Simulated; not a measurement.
# Rh2Eu4Ga6, r2SCAN: a self-consistent calculation at fixed positions

Program: an electronic-structure code (development build), plane waves with its own PAW datasets. The cell is a known structure type with other elements put in, then strained and with its atoms displaced. It was generated, and needn't be a real material.

## Input

Lengths are in Å, energies in eV and positions fractional. Keys for the starting density, mixing and convergence are left out.

```yaml
crystal:
  lattice:
    - [5.722252, -8.0e-06, 0.018466]
    - [-2.861133, 4.960968, -0.008443]
    - [0.028263, 0.001397, 8.774046]
  atoms:
    - { symbol: Rh, position: [0.972477, 0.035056, 0.000412] }
    - { symbol: Rh, position: [0.017287, 0.010616, 0.510432] }
    - { symbol: Eu, position: [0.711509, 0.372704, 0.547772] }
    - { symbol: Eu, position: [0.311831, 0.593266, 0.037844] }
    - { symbol: Eu, position: [0.68573, 0.312589, 0.959527] }
    - { symbol: Eu, position: [0.319393, 0.683278, 0.440652] }
    - { symbol: Ga, position: [0.361446, 0.197284, 0.260585] }
    - { symbol: Ga, position: [0.167565, 0.34478, 0.728458] }
    - { symbol: Ga, position: [0.863313, 0.239473, 0.225568] }
    - { symbol: Ga, position: [0.648212, 0.835387, 0.797909] }
    - { symbol: Ga, position: [0.838401, 0.716108, 0.285932] }
    - { symbol: Ga, position: [0.175797, 0.829833, 0.736416] }
kpoints:
  mp_grid: { grid: [4, 4, 2], shift: [0.0, 0.5, 0.0] }
magnetization:
  spin_polarized: false
scf:
  occupations: { method: fermi_dirac, width: 0.0164 }
  lower_state_search: standard
hamiltonian:
  pseudopotentials: { kind: paw }
  xc: r2scan
basis:
  ecutwfc: 500
```

## Result

- Free energy: -70669.3776 eV per cell, -5889.1148 eV per atom (its zero depends on the PAW datasets)
- Energy extrapolated to zero smearing: -70669.3702 eV per cell
- Valence electrons: 180
- k-points at the start of the run: 16
- Spin: not polarised

Electrons near each atom are the smooth valence density's integral over a sphere (radii in Å: Rh 1.40, Eu 1.40, Ga 1.40). The spheres may overlap, only waves up to 11 Å⁻¹ are summed, and the values aren't ionic charges.

| Atom | Electrons |
|---|---|
| Rh 1 | 16.30 |
| Rh 2 | 16.25 |
| Eu 3 | 14.78 |
| Eu 4 | 14.88 |
| Eu 5 | 14.85 |
| Eu 6 | 14.80 |
| Ga 7 | 12.01 |
| Ga 8 | 12.12 |
| Ga 9 | 12.22 |
| Ga 10 | 12.18 |
| Ga 11 | 12.09 |
| Ga 12 | 12.06 |

Long-wave Fourier components of the smooth valence density, as its integral over the cell times exp(-iG·r), in electrons:

| h k l | d, Å | Re | Im |
|---|---|---|---|
| 0 0 1 | 8.774 | 0.12 | -0.04 |
| 0 1 0 | 4.961 | 4.16 | -7.09 |
| 1 -1 0 | 4.957 | 8.53 | 8.84 |
| 1 0 0 | 4.957 | 19.2 | 0.35 |
| 0 0 2 | 4.387 | 8.47 | 4.23 |
| 1 0 1 | 4.326 | 1.72 | 7.21 |
| 1 -1 1 | 4.326 | -7.65 | 13.6 |
| 0 1 1 | 4.319 | -8.21 | -4.93 |
| 0 1 -1 | 4.318 | 9.09 | -12.6 |
| 1 -1 -1 | 4.306 | 7.53 | 18.8 |
| 1 0 -1 | 4.305 | -10.7 | 6.84 |
| 1 0 2 | 3.295 | -3.41 | -4.00 |
| 1 -1 2 | 3.294 | -1.93 | 6.91 |
| 0 1 2 | 3.287 | -17.3 | 0.87 |

This state isn't known to be the ground state.
